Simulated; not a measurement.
# Eu2Cl2Ga4H4, a composed functional: a self-consistent calculation at fixed positions

Program: an electronic-structure code (development build), plane waves with its own PAW datasets. The cell is a known structure type with other elements put in, at an estimated volume. It was generated, and needn't be a real material.

## Input

Lengths are in Å, energies in eV and positions fractional. Keys for the starting density, mixing and convergence are left out.

```yaml
crystal:
  lattice:
    - [6.626293, 0.0, 0.0]
    - [0.0, 4.06804, 0.0]
    - [-2.719705, 0.0, 6.711256]
  atoms:
    - { symbol: Eu, position: [0.30639, 0.25, 0.12951] }
    - { symbol: Eu, position: [0.69361, 0.75, 0.87049] }
    - { symbol: Cl, position: [0.246, 0.75, 0.4378] }
    - { symbol: Cl, position: [0.754, 0.25, 0.5622] }
    - { symbol: Ga, position: [0.097, 0.75, 0.9173] }
    - { symbol: Ga, position: [0.903, 0.25, 0.0827] }
    - { symbol: Ga, position: [0.568, 0.75, 0.1625] }
    - { symbol: Ga, position: [0.432, 0.25, 0.8375] }
    - { symbol: H, position: [0.067042, 0.75, 0.765217] }
    - { symbol: H, position: [0.932958, 0.25, 0.234783] }
    - { symbol: H, position: [0.684051, 0.75, 0.307563] }
    - { symbol: H, position: [0.315949, 0.25, 0.692437] }
kpoints:
  mp_grid: { grid: [3, 5, 3], shift: [0.0, 0.0, 0.5] }
magnetization:
  spin_polarized: false
scf:
  occupations: { method: fermi_dirac }
  lower_state_search: "off"
hamiltonian:
  pseudopotentials: { kind: paw }
  xc: { exchange: { slater: 0.7, rpbe: 0.3 }, correlation: vwn5 }
total_charge: 1
basis:
  ecutwfc: 420
```

## Result

- Free energy: -34434.7178 eV per cell, -2869.5598 eV per atom (its zero depends on the PAW datasets)
- Energy extrapolated to zero smearing: -34433.9754 eV per cell
- Valence electrons: 103
- k-points at the start of the run: 15
- Spin: not polarised

Electrons near each atom are the smooth valence density's integral over a sphere (radii in Å: Eu 1.40, Cl 1.28, Ga 1.40, H 0.66). The spheres may overlap, only waves up to 11 Å⁻¹ are summed, and the values aren't ionic charges.

| Atom | Electrons |
|---|---|
| Eu 1 | 15.16 |
| Eu 2 | 15.16 |
| Cl 3 | 6.08 |
| Cl 4 | 6.08 |
| Ga 5 | 12.90 |
| Ga 6 | 12.90 |
| Ga 7 | 12.84 |
| Ga 8 | 12.84 |
| H 9 | 1.20 |
| H 10 | 1.20 |
| H 11 | 1.18 |
| H 12 | 1.18 |

Long-wave Fourier components of the smooth valence density, as its integral over the cell times exp(-iG·r), in electrons:

| h k l | d, Å | Re | Im |
|---|---|---|---|
| 0 0 1 | 6.711 | 41.4 | 0.00 |
| 1 0 0 | 6.141 | -10.7 | 0.00 |
| 1 0 -1 | 5.727 | 5.52 | 0.00 |
| 1 0 1 | 3.865 | -5.22 | 0.00 |
| 1 0 -2 | 3.561 | 14.4 | 0.00 |
| 0 1 1 | 3.479 | -5.56 | 0.00 |
| 0 1 -1 | 3.479 | 5.56 | 0.00 |
| 1 1 0 | 3.391 | -9.28 | 0.00 |
| 1 -1 0 | 3.391 | 9.28 | 0.00 |
| 0 0 2 | 3.356 | 3.74 | 0.00 |
| 1 1 -1 | 3.316 | 4.34 | 0.00 |
| 1 -1 -1 | 3.316 | -4.34 | 0.00 |
| 2 0 -1 | 3.300 | 2.78 | 0.00 |
| 2 0 0 | 3.071 | -3.55 | 0.00 |

This state isn't known to be the ground state.
